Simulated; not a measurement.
# Rb4Ge2S5, a composed functional: a self-consistent calculation at fixed positions

Program: an electronic-structure code (development build), plane waves with its own PAW datasets. The cell is a crystal's, with a point defect. It was generated, and needn't be a real material.

## Input

Lengths are in Å, energies in eV and positions fractional. Keys for the starting density, mixing and convergence are left out.

```yaml
crystal:
  lattice:
    - [-0.04726, 7.042117, -0.088643]
    - [6.781174, -3.567065, -0.03349]
    - [1.252585, 3.614202, -7.910215]
  atoms:
    - { symbol: Rb, position: [0.891846, 0.559972, 0.81671] }
    - { symbol: Rb, position: [0.139983, 0.4471, 0.159941] }
    - { symbol: Rb, position: [0.271967, 0.188754, 0.615664] }
    - { symbol: Rb, position: [0.714023, 0.779421, 0.372781] }
    - { symbol: Ge, position: [0.425102, 0.054463, 0.174784] }
    - { symbol: Ge, position: [0.57379, 0.92677, 0.828794] }
    - { symbol: S, position: [0.752629, 0.997083, 0.992583] }
    - { symbol: S, position: [0.253657, 0.012924, 0.012798] }
    - { symbol: S, position: [0.427304, 0.641109, 0.763777] }
    - { symbol: S, position: [0.257321, 0.832715, 0.405649] }
    - { symbol: S, position: [0.794622, 0.182033, 0.602274] }
kpoints:
  mp_grid: { grid: [3, 3, 3], shift: [0.0, 0.5, 0.0] }
magnetization:
  spin_polarized: false
scf:
  occupations: { method: fermi_dirac }
  lower_state_search: "off"
hamiltonian:
  pseudopotentials: { kind: paw }
  xc: { exchange: r2scan, correlation: pbesol }
total_charge: -2
basis:
  ecutwfc: 500
```

## Result

- Free energy: -26297.3719 eV per cell, -2390.6702 eV per atom (its zero depends on the PAW datasets)
- Energy extrapolated to zero smearing: -26297.3344 eV per cell
- Valence electrons: 96
- k-points at the start of the run: 14
- Spin: not polarised

Electrons near each atom are the smooth valence density's integral over a sphere (radii in Å: Rb 1.40, Ge 1.40, S 1.32). The spheres may overlap, only waves up to 11 Å⁻¹ are summed, and the values aren't ionic charges.

| Atom | Electrons |
|---|---|
| Rb 1 | 7.49 |
| Rb 2 | 7.49 |
| Rb 3 | 7.50 |
| Rb 4 | 7.50 |
| Ge 5 | 13.28 |
| Ge 6 | 13.50 |
| S 7 | 5.52 |
| S 8 | 5.51 |
| S 9 | 5.57 |
| S 10 | 5.44 |
| S 11 | 5.39 |

Long-wave Fourier components of the smooth valence density, as its integral over the cell times exp(-iG·r), in electrons:

| h k l | d, Å | Re | Im |
|---|---|---|---|
| 0 0 1 | 7.849 | 10.6 | 5.39 |
| 0 1 0 | 6.657 | 25.7 | 5.42 |
| 1 0 1 | 5.961 | -18.4 | -2.15 |
| 1 -1 0 | 5.942 | -16.1 | 6.45 |
| 1 -1 1 | 5.709 | -21.7 | 2.57 |
| 0 1 1 | 5.571 | 4.98 | -3.04 |
| 1 0 0 | 5.559 | -18.0 | -3.57 |
| 0 1 -1 | 4.695 | 9.78 | 3.98 |
| 1 0 2 | 4.211 | -8.53 | -2.35 |
| 1 -1 -1 | 4.137 | -0.53 | 1.04 |
| 0 0 2 | 3.924 | -11.5 | -0.34 |
| 1 -1 2 | 3.907 | 0.22 | -2.65 |
| 1 0 -1 | 3.806 | 5.85 | 0.78 |
| 1 -2 0 | 3.796 | -1.58 | -2.97 |

This state isn't known to be the ground state.
